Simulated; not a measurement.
# Mg3Tm3Ga3, PBE: a self-consistent calculation at fixed positions

Program: an electronic-structure code (development build), plane waves with its own PAW datasets. The cell is strained, with displaced atoms. It was generated, and needn't be a real material.

## Input

Lengths are in Å, energies in eV and positions fractional. Keys for the starting density, mixing and convergence are left out.

```yaml
crystal:
  lattice:
    - [3.416901, 6.007853, 0.137809]
    - [-3.628713, 6.130143, 0.131001]
    - [0.004149, 0.094587, 4.401089]
  atoms:
    - { symbol: Mg, position: [0.258446, 0.753601, 0.413766] }
    - { symbol: Mg, position: [0.775138, 0.981581, 0.471644] }
    - { symbol: Mg, position: [0.011138, 0.291097, 0.454527] }
    - { symbol: Tm, position: [0.586533, 0.423978, 0.994102] }
    - { symbol: Tm, position: [0.379754, 0.01696, 0.017071] }
    - { symbol: Tm, position: [0.977516, 0.563426, 0.983425] }
    - { symbol: Ga, position: [0.70685, 0.650815, 0.513809] }
    - { symbol: Ga, position: [0.337513, 0.337625, 0.544867] }
    - { symbol: Ga, position: [0.9675, 0.005544, 0.051687] }
kpoints:
  mp_grid: { grid: [3, 3, 4], shift: [0.0, 0.0, 0.5] }
magnetization:
  spin_polarized: false
scf:
  occupations: { method: gaussian, width: 0.0479 }
  lower_state_search: "off"
hamiltonian:
  pseudopotentials: { kind: paw }
  xc: pbe
basis:
  ecutwfc: 420
```

## Result

- Free energy: -55854.8848 eV per cell, -6206.0983 eV per atom (its zero depends on the PAW datasets)
- Energy extrapolated to zero smearing: -55854.8525 eV per cell
- Valence electrons: 138
- k-points at the start of the run: 18
- Spin: not polarised

Electrons near each atom are the smooth valence density's integral over a sphere (radii in Å: Mg 1.40, Tm 1.40, Ga 1.40). The spheres may overlap, only waves up to 11 Å⁻¹ are summed, and the values aren't ionic charges.

| Atom | Electrons |
|---|---|
| Mg 1 | 9.10 |
| Mg 2 | 9.17 |
| Mg 3 | 9.29 |
| Tm 4 | 20.93 |
| Tm 5 | 20.90 |
| Tm 6 | 21.03 |
| Ga 7 | 12.30 |
| Ga 8 | 12.19 |
| Ga 9 | 12.23 |

Long-wave Fourier components of the smooth valence density, as its integral over the cell times exp(-iG·r), in electrons:

| h k l | d, Å | Re | Im |
|---|---|---|---|
| 0 1 0 | 6.184 | -11.3 | -3.23 |
| 1 1 0 | 6.062 | -10.5 | -5.47 |
| 1 0 0 | 5.999 | -0.08 | 2.41 |
| 0 0 1 | 4.398 | 22.2 | -6.93 |
| 1 1 1 | 3.636 | -1.43 | -14.4 |
| 0 1 1 | 3.618 | 3.46 | -13.9 |
| 1 0 1 | 3.589 | -3.93 | -4.73 |
| 1 2 0 | 3.559 | 6.80 | -6.81 |
| 0 1 -1 | 3.551 | -2.53 | 6.45 |
| 1 -1 0 | 3.521 | 5.03 | -22.5 |
| 1 0 -1 | 3.507 | 0.89 | 4.07 |
| 1 1 -1 | 3.488 | 6.06 | 1.46 |
| 2 1 0 | 3.454 | -11.3 | 14.4 |
| 0 2 0 | 3.092 | 31.8 | 2.60 |

This state isn't known to be the ground state.
